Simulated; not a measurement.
# TlCsRbF6Bi, r2SCAN: a self-consistent calculation at fixed positions

Program: an electronic-structure code (development build), plane waves with its own PAW datasets. The cell is a crystal's, with a point defect. It was generated, and needn't be a real material.

## Input

Lengths are in Å, energies in eV and positions fractional. Keys for the starting density, mixing and convergence are left out.

```yaml
crystal:
  lattice:
    - [-0.028608, 4.976012, 4.963477]
    - [5.023149, 0.018358, 4.91651]
    - [4.94254, 4.848437, 0.098967]
  atoms:
    - { symbol: Tl, position: [0.49593, 0.51538, 0.478001] }
    - { symbol: Cs, position: [0.25274, 0.239173, 0.255975] }
    - { symbol: Rb, position: [0.768862, 0.750276, 0.745135] }
    - { symbol: F, position: [0.782498, 0.236687, 0.187934] }
    - { symbol: F, position: [0.239448, 0.764587, 0.22551] }
    - { symbol: F, position: [0.256084, 0.784921, 0.731145] }
    - { symbol: F, position: [0.782738, 0.220215, 0.795468] }
    - { symbol: F, position: [0.22331, 0.231253, 0.77583] }
    - { symbol: F, position: [0.765348, 0.752841, 0.24352] }
    - { symbol: Bi, position: [0.012764, 0.993716, 0.991405] }
kpoints:
  mp_grid: { grid: [3, 3, 3], shift: [0.0, 0.0, 0.0] }
magnetization:
  spin_polarized: false
scf:
  occupations: { method: tetrahedron }
  lower_state_search: "off"
hamiltonian:
  pseudopotentials: { kind: paw }
  xc: r2scan
total_charge: 1
basis:
  ecutwfc: 500
```

## Result

- Free energy: -37703.2283 eV per cell, -3770.3228 eV per atom (its zero depends on the PAW datasets)
- Valence electrons: 87
- k-points at the start of the run: 14
- Spin: not polarised

Electrons near each atom are the smooth valence density's integral over a sphere (radii in Å: Tl 1.40, Cs 1.40, Rb 1.40, F 0.96, Bi 1.40). The spheres may overlap, only waves up to 11 Å⁻¹ are summed, and the values aren't ionic charges.

| Atom | Electrons |
|---|---|
| Tl 1 | 10.99 |
| Cs 2 | 6.64 |
| Rb 3 | 7.40 |
| F 4 | 6.67 |
| F 5 | 6.66 |
| F 6 | 6.64 |
| F 7 | 6.69 |
| F 8 | 6.67 |
| F 9 | 6.64 |
| Bi 10 | 12.55 |

Long-wave Fourier components of the smooth valence density, as its integral over the cell times exp(-iG·r), in electrons:

| h k l | d, Å | Re | Im |
|---|---|---|---|
| 1 0 0 | 5.771 | 6.70 | -0.92 |
| 1 1 1 | 5.727 | 7.58 | -1.07 |
| 0 1 0 | 5.695 | 6.59 | 2.02 |
| 0 0 1 | 5.573 | 6.97 | -0.06 |
| 0 1 1 | 4.996 | 22.5 | -1.61 |
| 1 0 1 | 4.901 | 22.6 | 5.21 |
| 1 1 0 | 4.889 | 21.9 | -4.48 |
| 1 -1 0 | 3.538 | 14.7 | 0.71 |
| 2 1 1 | 3.514 | 14.9 | -0.51 |
| 1 2 1 | 3.514 | 14.7 | -1.15 |
| 1 0 -1 | 3.475 | 14.9 | 0.37 |
| 1 1 2 | 3.460 | 15.9 | -0.47 |
| 0 1 -1 | 3.410 | 13.6 | -7.89 |
| 0 2 1 | 3.021 | -3.04 | -0.28 |

This state isn't known to be the ground state.
